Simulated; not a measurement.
# In2Pd2, r2SCAN: a self-consistent calculation at fixed positions

Program: an electronic-structure code (development build), plane waves with its own PAW datasets. The cell is a known structure type with other elements put in, then strained and with its atoms displaced. It was generated, and needn't be a real material.

## Input

Lengths are in Å, energies in eV and positions fractional. Keys for the starting density, mixing and convergence are left out.

```yaml
crystal:
  lattice:
    - [3.790444, 0.092666, -0.007269]
    - [-1.814971, 3.271948, 0.037614]
    - [-0.009974, 0.05384, 5.160433]
  atoms:
    - { symbol: In, position: [0.321287, 0.621382, 0.199605] }
    - { symbol: In, position: [0.652183, 0.358755, 0.765748] }
    - { symbol: Pd, position: [0.932818, 0.081216, 0.992775] }
    - { symbol: Pd, position: [0.940883, 0.932437, 0.505539] }
kpoints:
  mp_grid: { grid: [5, 5, 4], shift: [0.0, 0.0, 0.0] }
magnetization:
  spin_polarized: false
scf:
  occupations: { method: tetrahedron }
  lower_state_search: "off"
hamiltonian:
  pseudopotentials: { kind: paw }
  xc: r2scan
basis:
  ecutwfc: 500
```

## Result

- Free energy: -25192.0715 eV per cell, -6298.0179 eV per atom (its zero depends on the PAW datasets)
- Valence electrons: 62
- k-points at the start of the run: 51
- Spin: not polarised

Electrons near each atom are the smooth valence density's integral over a sphere (radii in Å: In 1.40, Pd 1.40). The spheres may overlap, only waves up to 11 Å⁻¹ are summed, and the values aren't ionic charges.

| Atom | Electrons |
|---|---|
| In 1 | 12.13 |
| In 2 | 12.29 |
| Pd 3 | 18.37 |
| Pd 4 | 17.74 |

Long-wave Fourier components of the smooth valence density, as its integral over the cell times exp(-iG·r), in electrons:

| h k l | d, Å | Re | Im |
|---|---|---|---|
| 0 0 1 | 5.160 | 4.28 | 1.71 |
| 1 0 0 | 3.360 | 15.0 | 9.16 |
| 0 1 0 | 3.315 | 11.3 | -1.68 |
| 1 -1 0 | 3.221 | 15.0 | 9.22 |
| 1 0 1 | 2.824 | -13.8 | -1.25 |
| 0 1 1 | 2.816 | 7.75 | -7.87 |
| 1 0 -1 | 2.807 | 10.6 | -0.59 |
| 0 1 -1 | 2.763 | -12.5 | -10.1 |
| 1 -1 -1 | 2.750 | -17.9 | 9.89 |
| 1 -1 1 | 2.716 | 7.23 | 11.5 |
| 0 0 2 | 2.580 | 8.63 | -2.38 |
| 0 1 2 | 2.057 | 23.0 | 2.05 |
| 1 0 2 | 2.053 | 15.1 | 6.39 |
| 1 0 -2 | 2.040 | 22.0 | 4.70 |

This state isn't known to be the ground state.
